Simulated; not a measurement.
# ErS2Tl, PBE with spin-orbit coupling: a self-consistent calculation at fixed positions

Program: an electronic-structure code (development build), plane waves with its own PAW datasets. The cell is strained, with displaced atoms. It was generated, and needn't be a real material.

## Input

Lengths are in Å, energies in eV and positions fractional. Keys for the starting density, mixing and convergence are left out.

```yaml
crystal:
  lattice:
    - [1.892584, 3.416359, -0.013416]
    - [-1.896662, 3.418713, -0.041001]
    - [0.053451, -2.337687, 7.477024]
  atoms:
    - { symbol: Er, position: [0.927458, 0.073557, 0.022594], spin: 3, spin_axis: [-0.61166, -0.78089, 0.12678] }
    - { symbol: S, position: [0.300841, 0.221653, 0.78584] }
    - { symbol: S, position: [0.691563, 0.728115, 0.242481] }
    - { symbol: Tl, position: [0.429809, 0.519428, 0.52573] }
kpoints:
  mp_grid: { grid: [6, 6, 3], shift: [0.5, 0.0, 0.0] }
magnetization:
  noncollinear: true
  spin_orbit: true
scf:
  occupations: { method: gaussian, width: 0.1489 }
hamiltonian:
  pseudopotentials: { kind: paw_fr }
  xc: pbe
basis:
  ecutwfc: 420
```

## Result

- Free energy: -25390.1598 eV per cell, -6347.5399 eV per atom (its zero depends on the PAW datasets)
- Energy extrapolated to zero smearing: -25390.1463 eV per cell
- Valence electrons: 47
- k-points at the start of the run: 108
- Spin: spinor wavefunctions
- Total spin moment of the cell: about (-1.2, -2.2, 0.1) μB

Electrons near each atom are the smooth valence density's integral over a sphere (radii in Å: Er 1.40, S 1.32, Tl 1.40). The spheres may overlap, only waves up to 11 Å⁻¹ are summed, and the values aren't ionic charges. The spin moments are the program's own, under a smooth weight round each atom that overlaps its neighbours', so an atom can show some of a neighbour's spin and they needn't add up to the total.

| Atom | Electrons | Spin moment (x, y, z), μB |
|---|---|---|
| Er 1 | 19.92 | -1.10, -2.05, 0.08 |
| S 2 | 5.36 | -0.01, -0.02, 0.00 |
| S 3 | 5.37 | -0.01, -0.02, 0.00 |
| Tl 4 | 11.22 | 0.00, 0.00, 0.00 |

Long-wave Fourier components of the smooth valence density, as its integral over the cell times exp(-iG·r), in electrons:

| h k l | d, Å | Re | Im |
|---|---|---|---|
| 0 0 1 | 7.458 | 10.0 | -1.13 |
| 0 0 2 | 3.729 | 16.7 | -5.99 |
| 1 1 -1 | 3.386 | 9.63 | -1.18 |
| 1 0 0 | 3.279 | 4.70 | 3.46 |
| 0 1 0 | 3.270 | 6.19 | -5.87 |
| 1 1 0 | 3.254 | 16.6 | 1.21 |
| 0 1 -1 | 3.196 | 16.0 | -5.88 |
| 1 0 -1 | 3.172 | 12.7 | 11.9 |
| 1 1 -2 | 2.937 | 24.0 | 9.78 |
| 1 0 1 | 2.856 | 23.8 | 5.84 |
| 0 1 1 | 2.827 | 22.3 | -9.30 |
| 1 1 1 | 2.695 | 5.22 | -3.14 |
| 0 1 -2 | 2.690 | 5.98 | -4.07 |
| 1 0 -2 | 2.656 | 5.66 | 4.87 |

This state isn't known to be the ground state. An open f shell has many self-consistent states, and a run often ends in a higher one.
